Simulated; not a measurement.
# Ir4Ga4, r2SCAN: a self-consistent calculation at fixed positions

Program: an electronic-structure code (development build), plane waves with its own PAW datasets. The cell is strained, with displaced atoms. It was generated, and needn't be a real material.

## Input

Lengths are in Å, energies in eV and positions fractional. Keys for the starting density, mixing and convergence are left out.

```yaml
crystal:
  lattice:
    - [6.109365, 3.022188, -0.00575]
    - [-0.037711, 6.119798, -0.011299]
    - [-5.0e-05, -0.005649, 3.077671]
  atoms:
    - { symbol: Ir, position: [0.253508, 0.122736, 0.472354] }
    - { symbol: Ir, position: [0.247597, 0.614704, 0.485785] }
    - { symbol: Ir, position: [0.752903, 0.370088, 0.505889] }
    - { symbol: Ir, position: [0.758686, 0.866155, 0.467508] }
    - { symbol: Ga, position: [0.996112, 0.992236, 0.963571] }
    - { symbol: Ga, position: [0.007891, 0.479854, 0.039975] }
    - { symbol: Ga, position: [0.48227, 0.257262, 0.014346] }
    - { symbol: Ga, position: [0.510697, 0.742188, 0.00746] }
kpoints:
  mp_grid: { grid: [3, 3, 6], shift: [0.0, 0.5, 0.5] }
magnetization:
  spin_polarized: false
scf:
  occupations: { method: methfessel_paxton, width: 0.0679 }
  lower_state_search: "off"
hamiltonian:
  pseudopotentials: { kind: paw }
  xc: r2scan
basis:
  ecutwfc: 500
```

## Result

- Free energy: -62959.0194 eV per cell, -7869.8774 eV per atom (its zero depends on the PAW datasets)
- Energy extrapolated to zero smearing: -62959.0197 eV per cell
- Valence electrons: 120
- k-points at the start of the run: 27
- Spin: not polarised

Electrons near each atom are the smooth valence density's integral over a sphere (radii in Å: Ir 1.40, Ga 1.40). The spheres may overlap, only waves up to 11 Å⁻¹ are summed, and the values aren't ionic charges.

| Atom | Electrons |
|---|---|
| Ir 1 | 16.12 |
| Ir 2 | 16.11 |
| Ir 3 | 16.09 |
| Ir 4 | 16.06 |
| Ga 5 | 12.37 |
| Ga 6 | 12.47 |
| Ga 7 | 12.40 |
| Ga 8 | 12.32 |

Long-wave Fourier components of the smooth valence density, as its integral over the cell times exp(-iG·r), in electrons:

| h k l | d, Å | Re | Im |
|---|---|---|---|
| 1 0 0 | 6.128 | 1.06 | -0.81 |
| 0 1 0 | 5.502 | -1.77 | -1.18 |
| 1 1 0 | 5.448 | -1.76 | 0.92 |
| 1 -1 0 | 3.417 | 3.36 | 1.10 |
| 2 1 0 | 3.378 | 3.07 | 2.20 |
| 0 0 1 | 3.078 | -4.32 | -5.91 |
| 2 0 0 | 3.064 | -4.36 | 1.99 |
| 1 2 0 | 3.060 | -4.17 | 0.91 |
| 0 2 0 | 2.751 | -0.37 | 2.96 |
| 1 0 -1 | 2.750 | 0.13 | -1.47 |
| 1 0 1 | 2.750 | -2.10 | 0.38 |
| 2 2 0 | 2.724 | -1.16 | 1.66 |
| 0 1 -1 | 2.690 | -0.35 | -2.53 |
| 1 1 -1 | 2.683 | -1.46 | -6.84 |

This state isn't known to be the ground state.
